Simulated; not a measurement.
# Zn3Sc, PBE: a self-consistent calculation at fixed positions

Program: an electronic-structure code (development build), plane waves with its own PAW datasets. The cell is a known structure type with other elements put in, then strained and with its atoms displaced. It was generated, and needn't be a real material.

## Input

Lengths are in Å, energies in eV and positions fractional. Keys for the starting density, mixing and convergence are left out.

```yaml
crystal:
  lattice:
    - [3.767256, 0.021222, -0.009439]
    - [0.021222, 3.838148, 0.022614]
    - [-0.009208, 0.022061, 3.745882]
  atoms:
    - { symbol: Zn, position: [0.978248, 0.519279, 0.519524] }
    - { symbol: Zn, position: [0.494517, 0.002339, 0.48954] }
    - { symbol: Zn, position: [0.453966, 0.514907, 0.007333] }
    - { symbol: Sc, position: [0.993288, 0.990211, 0.021524] }
kpoints:
  mp_grid: { grid: [5, 5, 5], shift: [0.5, 0.0, 0.0] }
magnetization:
  spin_polarized: false
scf:
  occupations: { method: fermi_dirac }
  lower_state_search: "off"
hamiltonian:
  pseudopotentials: { kind: paw }
  xc: pbe
basis:
  ecutwfc: 420
```

## Result

- Free energy: -12092.8144 eV per cell, -3023.2036 eV per atom (its zero depends on the PAW datasets)
- Energy extrapolated to zero smearing: -12092.7716 eV per cell
- Valence electrons: 47
- k-points at the start of the run: 63
- Spin: not polarised

Electrons near each atom are the smooth valence density's integral over a sphere (radii in Å: Zn 1.40, Sc 1.40). The spheres may overlap, only waves up to 11 Å⁻¹ are summed, and the values aren't ionic charges.

| Atom | Electrons |
|---|---|
| Zn 1 | 11.70 |
| Zn 2 | 11.72 |
| Zn 3 | 11.72 |
| Sc 4 | 10.04 |

Long-wave Fourier components of the smooth valence density, as its integral over the cell times exp(-iG·r), in electrons:

| h k l | d, Å | Re | Im |
|---|---|---|---|
| 0 1 0 | 3.838 | -1.72 | 2.39 |
| 1 0 0 | 3.767 | -1.54 | -1.42 |
| 0 0 1 | 3.746 | -1.83 | -0.93 |
| 1 1 0 | 2.704 | -2.34 | 1.88 |
| 0 1 1 | 2.696 | -2.33 | -1.65 |
| 1 -1 0 | 2.673 | -2.48 | 0.44 |
| 0 1 -1 | 2.665 | -2.25 | 2.14 |
| 1 0 -1 | 2.663 | -1.57 | -3.87 |
| 1 0 1 | 2.649 | -2.01 | -1.74 |
| 1 1 1 | 2.197 | 24.9 | 0.72 |
| 1 -1 -1 | 2.188 | 23.8 | 5.78 |
| 1 1 -1 | 2.187 | 24.6 | 3.32 |
| 1 -1 1 | 2.164 | 24.2 | 3.24 |
| 0 2 0 | 1.919 | 21.9 | -2.30 |

This state isn't known to be the ground state.
